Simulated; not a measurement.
# N2Se2Ge2, PBE: a self-consistent calculation at fixed positions

Program: an electronic-structure code (development build), plane waves with its own PAW datasets. The cell is a known structure type with other elements put in, at an estimated volume. It was generated, and needn't be a real material.

## Input

Lengths are in Å, energies in eV and positions fractional. Keys for the starting density, mixing and convergence are left out.

```yaml
crystal:
  lattice:
    - [3.495056, 0.0, 0.0]
    - [0.0, 3.495056, 0.0]
    - [0.0, 0.0, 7.800219]
  atoms:
    - { symbol: "N", position: [0.0, 0.5, 0.263] }
    - { symbol: "N", position: [0.5, 0.0, 0.737] }
    - { symbol: Se, position: [0.0, 0.5, 0.62] }
    - { symbol: Se, position: [0.5, 0.0, 0.38] }
    - { symbol: Ge, position: [0.0, 0.0, 0.0] }
    - { symbol: Ge, position: [0.5, 0.5, 0.0] }
kpoints:
  mp_grid: { grid: [5, 5, 3], shift: [0.5, 0.5, 0.5] }
magnetization:
  spin_polarized: false
scf:
  occupations: { method: fermi_dirac }
  lower_state_search: "off"
hamiltonian:
  pseudopotentials: { kind: paw }
  xc: pbe
total_charge: -1
basis:
  ecutwfc: 420
```

## Result

- Free energy: -20275.9492 eV per cell, -3379.3249 eV per atom (its zero depends on the PAW datasets)
- Energy extrapolated to zero smearing: -20275.8569 eV per cell
- Valence electrons: 71
- k-points at the start of the run: 12
- Spin: not polarised

Electrons near each atom are the smooth valence density's integral over a sphere (radii in Å: N 1.02, Se 1.40, Ge 1.40). The spheres may overlap, only waves up to 11 Å⁻¹ are summed, and the values aren't ionic charges.

| Atom | Electrons |
|---|---|
| N 1 | 4.40 |
| N 2 | 4.40 |
| Se 3 | 14.72 |
| Se 4 | 14.72 |
| Ge 5 | 13.13 |
| Ge 6 | 13.13 |

Long-wave Fourier components of the smooth valence density, as its integral over the cell times exp(-iG·r), in electrons:

| h k l | d, Å | Re | Im |
|---|---|---|---|
| 0 0 1 | 7.800 | 3.54 | 0.00 |
| 0 0 2 | 3.900 | 15.7 | 0.00 |
| 0 1 1 | 3.189 | 0.00 | -8.40 |
| 0 1 -1 | 3.189 | 0.00 | 8.40 |
| 1 0 1 | 3.189 | 0.00 | 8.40 |
| 1 0 -1 | 3.189 | 0.00 | -8.40 |
| 0 1 2 | 2.603 | 0.00 | 18.6 |
| 0 1 -2 | 2.603 | 0.00 | -18.6 |
| 1 0 2 | 2.603 | 0.00 | -18.6 |
| 1 0 -2 | 2.603 | 0.00 | 18.6 |
| 0 0 3 | 2.600 | 31.7 | 0.00 |
| 1 1 0 | 2.471 | -7.30 | 0.00 |
| 1 -1 0 | 2.471 | -7.30 | 0.00 |
| 1 1 1 | 2.356 | 30.0 | 0.00 |

This state isn't known to be the ground state.
